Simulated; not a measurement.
# LaRh2Si2, PBE: a self-consistent calculation at fixed positions

Program: an electronic-structure code (development build), plane waves with its own PAW datasets. The cell is a known structure type with other elements put in, at an estimated volume. It was generated, and needn't be a real material.

## Input

Lengths are in Å, energies in eV and positions fractional. Keys for the starting density, mixing and convergence are left out.

```yaml
crystal:
  lattice:
    - [0.0, 4.177508, 0.0]
    - [4.177508, 0.0, 0.0]
    - [2.088754, 2.088754, -5.117422]
  atoms:
    - { symbol: La, position: [0.0, 0.0, 0.0] }
    - { symbol: Rh, position: [0.75, 0.25, 0.5] }
    - { symbol: Rh, position: [0.25, 0.75, 0.5] }
    - { symbol: Si, position: [0.375, 0.375, 0.25] }
    - { symbol: Si, position: [0.625, 0.625, 0.75] }
kpoints:
  mp_grid: { grid: [5, 5, 4], shift: [0.5, 0.5, 0.5] }
magnetization:
  spin_polarized: false
scf:
  occupations: { method: fermi_dirac }
  lower_state_search: "off"
hamiltonian:
  pseudopotentials: { kind: paw }
  xc: pbe
basis:
  ecutwfc: 420
```

## Result

- Free energy: -20332.8529 eV per cell, -4066.5706 eV per atom (its zero depends on the PAW datasets)
- Energy extrapolated to zero smearing: -20332.8069 eV per cell
- Valence electrons: 53
- k-points at the start of the run: 30
- Spin: not polarised

Electrons near each atom are the smooth valence density's integral over a sphere (radii in Å: La 1.40, Rh 1.40, Si 1.40). The spheres may overlap, only waves up to 11 Å⁻¹ are summed, and the values aren't ionic charges.

| Atom | Electrons |
|---|---|
| La 1 | 8.24 |
| Rh 2 | 16.43 |
| Rh 3 | 16.43 |
| Si 4 | 3.69 |
| Si 5 | 3.69 |

Long-wave Fourier components of the smooth valence density, as its integral over the cell times exp(-iG·r), in electrons:

| h k l | d, Å | Re | Im |
|---|---|---|---|
| 0 0 1 | 5.117 | -21.3 | 0.00 |
| 0 1 0 | 3.868 | 3.12 | 0.00 |
| 0 1 1 | 3.868 | 3.12 | 0.00 |
| 1 0 0 | 3.868 | 3.12 | 0.00 |
| 1 0 1 | 3.868 | 3.12 | 0.00 |
| 1 1 1 | 2.954 | -15.3 | 0.00 |
| 1 -1 0 | 2.954 | -15.3 | 0.00 |
| 0 1 2 | 2.642 | 4.09 | 0.00 |
| 0 1 -1 | 2.642 | 4.10 | 0.00 |
| 1 0 2 | 2.642 | 4.09 | 0.00 |
| 1 0 -1 | 2.642 | 4.10 | 0.00 |
| 0 0 2 | 2.559 | 19.9 | 0.00 |
| 1 1 0 | 2.558 | 21.2 | 0.00 |
| 1 1 2 | 2.558 | 21.2 | 0.00 |

This state isn't known to be the ground state.
